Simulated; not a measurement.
# Mn2Se2, a composed functional: a self-consistent calculation at fixed positions

Program: an electronic-structure code (development build), plane waves with its own PAW datasets. The cell is a known structure type with other elements put in, at an estimated volume. It was generated, and needn't be a real material.

## Input

Lengths are in Å, energies in eV and positions fractional. Keys for the starting density, mixing and convergence are left out.

```yaml
crystal:
  lattice:
    - [4.00677842, 0.0, 0.0]
    - [-2.00338921, 3.46997763, 0.0]
    - [0.0, 0.0, 6.56217839]
  atoms:
    - { symbol: Mn, position: [0.3333, 0.6667, 0.0] }
    - { symbol: Mn, position: [0.6666, 0.3333, 0.5] }
    - { symbol: Se, position: [0.3333, 0.6667, 0.3748] }
    - { symbol: Se, position: [0.6666, 0.3333, 0.8748] }
kpoints:
  mp_grid: { grid: [5, 5, 3], shift: [0.0, 0.0, 0.5] }
magnetization:
  spin_polarized: false
scf:
  occupations: { method: gaussian, width: 0.1713 }
  lower_state_search: "off"
hamiltonian:
  pseudopotentials: { kind: paw }
  xc: { exchange: r2scan, correlation: pbe }
basis:
  ecutwfc: 500
```

## Result

- Free energy: -18760.1119 eV per cell, -4690.0280 eV per atom (its zero depends on the PAW datasets)
- Energy extrapolated to zero smearing: -18760.0808 eV per cell
- Valence electrons: 62
- k-points at the start of the run: 18
- Spin: not polarised

Electrons near each atom are the smooth valence density's integral over a sphere (radii in Å: Mn 1.40, Se 1.40). The spheres may overlap, only waves up to 11 Å⁻¹ are summed, and the values aren't ionic charges.

| Atom | Electrons |
|---|---|
| Mn 1 | 14.31 |
| Mn 2 | 14.31 |
| Se 3 | 15.16 |
| Se 4 | 15.16 |

Long-wave Fourier components of the smooth valence density, as its integral over the cell times exp(-iG·r), in electrons:

| h k l | d, Å | Re | Im |
|---|---|---|---|
| 0 1 0 | 3.470 | -23.1 | 0.00 |
| 1 0 0 | 3.470 | -23.1 | -0.01 |
| 1 -1 0 | 3.470 | -23.1 | -0.01 |
| 0 0 2 | 3.281 | 21.8 | 23.0 |
| 0 1 1 | 3.067 | 13.6 | 4.70 |
| 0 1 -1 | 3.067 | -13.6 | 4.70 |
| 1 0 1 | 3.067 | -13.6 | -4.70 |
| 1 0 -1 | 3.067 | 13.6 | -4.69 |
| 1 -1 1 | 3.067 | 13.6 | 4.70 |
| 1 -1 -1 | 3.067 | -13.6 | 4.69 |
| 0 1 2 | 2.384 | -8.87 | -9.07 |
| 0 1 -2 | 2.384 | -8.87 | 9.07 |
| 1 0 2 | 2.384 | -8.87 | -9.08 |
| 1 0 -2 | 2.384 | -8.87 | 9.08 |

This state isn't known to be the ground state.
